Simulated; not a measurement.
# O6P2ZrH2, PBE: a self-consistent calculation at fixed positions

Program: an electronic-structure code (development build), plane waves with its own PAW datasets. The cell is a crystal's, with a point defect. It was generated, and needn't be a real material.

## Input

Lengths are in Å, energies in eV and positions fractional. Keys for the starting density, mixing and convergence are left out.

```yaml
crystal:
  lattice:
    - [5.44237, -0.025453, 0.034358]
    - [-2.743228, 4.663354, 0.005268]
    - [0.035379, 0.02669, 5.574065]
  atoms:
    - { symbol: O, position: [0.316193, 0.666579, 0.30661] }
    - { symbol: P, position: [0.660467, 0.335023, 0.703316] }
    - { symbol: Zr, position: [0.993782, 0.992214, 0.008374] }
    - { symbol: H, position: [0.317547, 0.670527, 0.580715] }
    - { symbol: H, position: [0.662037, 0.323346, 0.412663] }
    - { symbol: O, position: [0.148447, 0.804139, 0.212172] }
    - { symbol: O, position: [0.174594, 0.341875, 0.197292] }
    - { symbol: P, position: [0.624507, 0.809129, 0.212311] }
    - { symbol: O, position: [0.82278, 0.205124, 0.800123] }
    - { symbol: O, position: [0.817753, 0.638949, 0.767659] }
    - { symbol: O, position: [0.362979, 0.190032, 0.798574] }
kpoints:
  mp_grid: { grid: [4, 4, 3], shift: [0.5, 0.5, 0.5] }
magnetization:
  spin_polarized: false
scf:
  occupations: { method: fermi_dirac }
  lower_state_search: "off"
hamiltonian:
  pseudopotentials: { kind: paw }
  xc: pbe
basis:
  ecutwfc: 420
```

## Result

- Free energy: -9120.8711 eV per cell, -829.1701 eV per atom (its zero depends on the PAW datasets)
- Energy extrapolated to zero smearing: -9120.7887 eV per cell
- Valence electrons: 60
- k-points at the start of the run: 24
- Spin: not polarised

Electrons near each atom are the smooth valence density's integral over a sphere (radii in Å: O 0.95, P 1.39, Zr 1.40, H 0.66). The spheres may overlap, only waves up to 11 Å⁻¹ are summed, and the values aren't ionic charges.

| Atom | Electrons |
|---|---|
| O 1 | 5.80 |
| P 2 | 9.48 |
| Zr 3 | 10.90 |
| H 4 | 0.42 |
| H 5 | 0.63 |
| O 6 | 5.62 |
| O 7 | 5.60 |
| P 8 | 6.09 |
| O 9 | 5.94 |
| O 10 | 5.99 |
| O 11 | 5.98 |

Long-wave Fourier components of the smooth valence density, as its integral over the cell times exp(-iG·r), in electrons:

| h k l | d, Å | Re | Im |
|---|---|---|---|
| 0 0 1 | 5.574 | 13.0 | -0.19 |
| 1 -1 0 | 4.716 | 5.22 | -1.70 |
| 1 0 0 | 4.678 | 8.65 | -2.67 |
| 0 1 0 | 4.650 | 3.82 | -0.53 |
| 1 -1 1 | 3.611 | 21.5 | 0.98 |
| 1 0 1 | 3.611 | -6.93 | -2.01 |
| 1 -1 -1 | 3.590 | -3.32 | -1.80 |
| 0 1 1 | 3.588 | 21.7 | -1.82 |
| 1 0 -1 | 3.555 | 25.7 | 2.02 |
| 0 1 -1 | 3.554 | -3.75 | -3.14 |
| 0 0 2 | 2.787 | -17.3 | 2.17 |
| 2 -1 0 | 2.721 | 6.03 | -0.17 |
| 1 -2 0 | 2.705 | 1.13 | 0.19 |
| 1 1 0 | 2.683 | 5.68 | 1.64 |

This state isn't known to be the ground state.
